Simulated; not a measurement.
# Cs3Pb3Cl9O6Se2Ag6N2, PBE: a self-consistent calculation at fixed positions

Program: an electronic-structure code (development build), plane waves with its own PAW datasets. The cell is a stack of two films. It was generated, and needn't be a real material.

## Input

Lengths are in Å, energies in eV and positions fractional. Keys for the starting density, mixing and convergence are left out.

```yaml
crystal:
  lattice:
    - [6.155855, 0.043825, -0.195476]
    - [0.249397, 6.03032, 0.009753]
    - [-0.759751, 0.06335, 23.435768]
  atoms:
    - { symbol: Cs, position: [0.415889, 0.192517, 0.163569] }
    - { symbol: Cs, position: [0.43901, 0.181253, 0.384996] }
    - { symbol: Cs, position: [0.39389, 0.154355, 0.602056] }
    - { symbol: Pb, position: [0.927115, 0.66558, 0.052361] }
    - { symbol: Pb, position: [0.918164, 0.674167, 0.280635] }
    - { symbol: Pb, position: [0.937245, 0.666005, 0.508145] }
    - { symbol: Cl, position: [0.944714, 0.200133, 0.0531] }
    - { symbol: Cl, position: [0.897697, 0.186235, 0.275144] }
    - { symbol: Cl, position: [0.920443, 0.179483, 0.500014] }
    - { symbol: Cl, position: [0.926551, 0.65384, 0.164849] }
    - { symbol: Cl, position: [0.889491, 0.671722, 0.394011] }
    - { symbol: Cl, position: [0.938148, 0.707143, 0.605559] }
    - { symbol: Cl, position: [0.406254, 0.687265, 0.057945] }
    - { symbol: Cl, position: [0.416338, 0.681826, 0.275215] }
    - { symbol: Cl, position: [0.431902, 0.689283, 0.50199] }
    - { symbol: O, position: [0.969185, 0.300931, 0.762234] }
    - { symbol: O, position: [0.100993, 0.649694, 0.952374] }
    - { symbol: O, position: [0.685776, 0.644628, 0.745423] }
    - { symbol: O, position: [0.520385, 0.128087, 0.806262] }
    - { symbol: O, position: [0.575038, 0.811063, 0.89752] }
    - { symbol: O, position: [0.254264, 0.107624, 0.904151] }
    - { symbol: Se, position: [0.824063, 0.442758, 0.708148] }
    - { symbol: Se, position: [0.389903, 0.958819, 0.849324] }
    - { symbol: Ag, position: [0.693294, 0.927336, 0.695094] }
    - { symbol: Ag, position: [0.862341, 0.294302, 0.860451] }
    - { symbol: Ag, position: [0.426293, 0.467126, 0.95597] }
    - { symbol: Ag, position: [0.183961, 0.913876, 0.710886] }
    - { symbol: Ag, position: [0.377271, 0.48385, 0.805791] }
    - { symbol: Ag, position: [0.890257, 0.819031, 0.851018] }
    - { symbol: "N", position: [0.77503, 0.341464, 0.948376] }
    - { symbol: "N", position: [0.185857, 0.783167, 0.815666] }
kpoints:
  mp_grid: { grid: [3, 3, 1], shift: [0.0, 0.5, 0.5] }
magnetization:
  spin_polarized: false
scf:
  occupations: { method: gaussian, width: 0.255 }
  lower_state_search: "off"
hamiltonian:
  pseudopotentials: { kind: paw }
  xc: pbe
basis:
  ecutwfc: 420
```

## Result

- Free energy: -123098.0167 eV per cell, -3970.9038 eV per atom (its zero depends on the PAW datasets)
- Energy extrapolated to zero smearing: -123097.8047 eV per cell
- Valence electrons: 324
- k-points at the start of the run: 5
- Spin: not polarised

Electrons near each atom are the smooth valence density's integral over a sphere (radii in Å: Cs 1.40, Pb 1.40, Cl 1.28, O 0.95, Se 1.40, Ag 1.40, N 1.02). The spheres may overlap, only waves up to 11 Å⁻¹ are summed, and the values aren't ionic charges.

| Atom | Electrons |
|---|---|
| Cs 1 | 6.66 |
| Cs 2 | 6.66 |
| Cs 3 | 6.68 |
| Pb 4 | 11.76 |
| Pb 5 | 11.78 |
| Pb 6 | 11.97 |
| Cl 7 | 6.12 |
| Cl 8 | 6.17 |
| Cl 9 | 6.17 |
| Cl 10 | 6.24 |
| Cl 11 | 6.24 |
| Cl 12 | 6.33 |
| Cl 13 | 6.14 |
| Cl 14 | 6.16 |
| Cl 15 | 6.16 |
| O 16 | 5.65 |
| O 17 | 5.31 |
| O 18 | 5.68 |
| O 19 | 5.68 |
| O 20 | 5.59 |
| O 21 | 5.53 |
| Se 22 | 16.02 |
| Se 23 | 16.74 |
| Ag 24 | 17.99 |
| Ag 25 | 17.84 |
| Ag 26 | 17.77 |
| Ag 27 | 17.80 |
| Ag 28 | 17.95 |
| Ag 29 | 17.98 |
| N 30 | 4.27 |
| N 31 | 4.82 |

Long-wave Fourier components of the smooth valence density, as its integral over the cell times exp(-iG·r), in electrons:

| h k l | d, Å | Re | Im |
|---|---|---|---|
| 0 0 1 | 23.399 | 43.7 | 99.4 |
| 0 0 2 | 11.700 | -40.9 | 47.3 |
| 0 0 3 | 7.800 | -20.5 | -3.10 |
| 1 0 0 | 6.139 | 22.7 | 23.1 |
| 1 0 -1 | 6.034 | -8.93 | -1.79 |
| 0 1 0 | 6.028 | -16.7 | 39.2 |
| 0 0 4 | 5.850 | 12.0 | -9.21 |
| 1 0 1 | 5.847 | -16.4 | -22.8 |
| 0 1 1 | 5.846 | -18.4 | 10.8 |
| 0 1 -1 | 5.829 | -16.7 | -26.8 |
| 1 0 -2 | 5.586 | -7.54 | 2.33 |
| 0 1 2 | 5.372 | -15.3 | -9.44 |
| 0 1 -2 | 5.346 | -33.3 | 3.99 |
| 1 0 2 | 5.298 | 7.86 | -25.1 |

This state isn't known to be the ground state.
